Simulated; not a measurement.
# Sc3Ga4Ru2, r2SCAN: a self-consistent calculation at fixed positions

Program: an electronic-structure code (development build), plane waves with its own PAW datasets. The cell is a known structure type with other elements put in, at an estimated volume. It was generated, and needn't be a real material.

## Input

Lengths are in Å, energies in eV and positions fractional. Keys for the starting density, mixing and convergence are left out.

```yaml
crystal:
  lattice:
    - [0.0, 0.0, 4.107616]
    - [2.557126, -7.306088, 0.0]
    - [5.182786, 0.0, 2.053808]
  atoms:
    - { symbol: Sc, position: [0.621, 0.699, 0.758] }
    - { symbol: Sc, position: [0.379, 0.301, 0.242] }
    - { symbol: Ga, position: [0.878, 0.624, 0.244] }
    - { symbol: Ga, position: [0.122, 0.376, 0.756] }
    - { symbol: Ga, position: [0.261, 0.931, 0.478] }
    - { symbol: Ga, position: [0.739, 0.069, 0.522] }
    - { symbol: Ru, position: [0.315, 0.697, 0.37] }
    - { symbol: Ru, position: [0.685, 0.303, 0.63] }
    - { symbol: Sc, position: [0.0, 0.0, 0.0] }
kpoints:
  mp_grid: { grid: [5, 3, 4], shift: [0.0, 0.5, 0.5] }
magnetization:
  spin_polarized: false
scf:
  occupations: { method: fermi_dirac }
  lower_state_search: "off"
hamiltonian:
  pseudopotentials: { kind: paw }
  xc: r2scan
basis:
  ecutwfc: 500
```

## Result

- Free energy: -33365.3022 eV per cell, -3707.2558 eV per atom (its zero depends on the PAW datasets)
- Energy extrapolated to zero smearing: -33365.1905 eV per cell
- Valence electrons: 117
- k-points at the start of the run: 30
- Spin: not polarised

Electrons near each atom are the smooth valence density's integral over a sphere (radii in Å: Sc 1.40, Ga 1.40, Ru 1.40). The spheres may overlap, only waves up to 11 Å⁻¹ are summed, and the values aren't ionic charges.

| Atom | Electrons |
|---|---|
| Sc 1 | 9.53 |
| Sc 2 | 9.53 |
| Ga 3 | 12.59 |
| Ga 4 | 12.59 |
| Ga 5 | 13.08 |
| Ga 6 | 13.08 |
| Ru 7 | 15.72 |
| Ru 8 | 15.72 |
| Sc 9 | 9.43 |

Long-wave Fourier components of the smooth valence density, as its integral over the cell times exp(-iG·r), in electrons:

| h k l | d, Å | Re | Im |
|---|---|---|---|
| 0 1 0 | 7.306 | -1.18 | 0.00 |
| 0 0 1 | 4.892 | -29.9 | 0.00 |
| 0 1 1 | 4.877 | 12.4 | 0.00 |
| 1 0 0 | 3.787 | 0.66 | 0.00 |
| 1 0 1 | 3.787 | 0.66 | 0.00 |
| 0 2 0 | 3.653 | -9.21 | 0.00 |
| 0 1 -1 | 3.558 | -23.4 | 0.00 |
| 1 -1 0 | 3.553 | -6.82 | 0.00 |
| 1 1 1 | 3.553 | -6.82 | 0.00 |
| 0 2 1 | 3.541 | -13.3 | 0.00 |
| 1 1 0 | 3.199 | 9.37 | 0.00 |
| 1 -1 1 | 3.199 | 9.37 | 0.00 |
| 1 2 1 | 2.815 | -2.23 | 0.00 |
| 1 -2 0 | 2.815 | -2.23 | 0.00 |

This state isn't known to be the ground state.
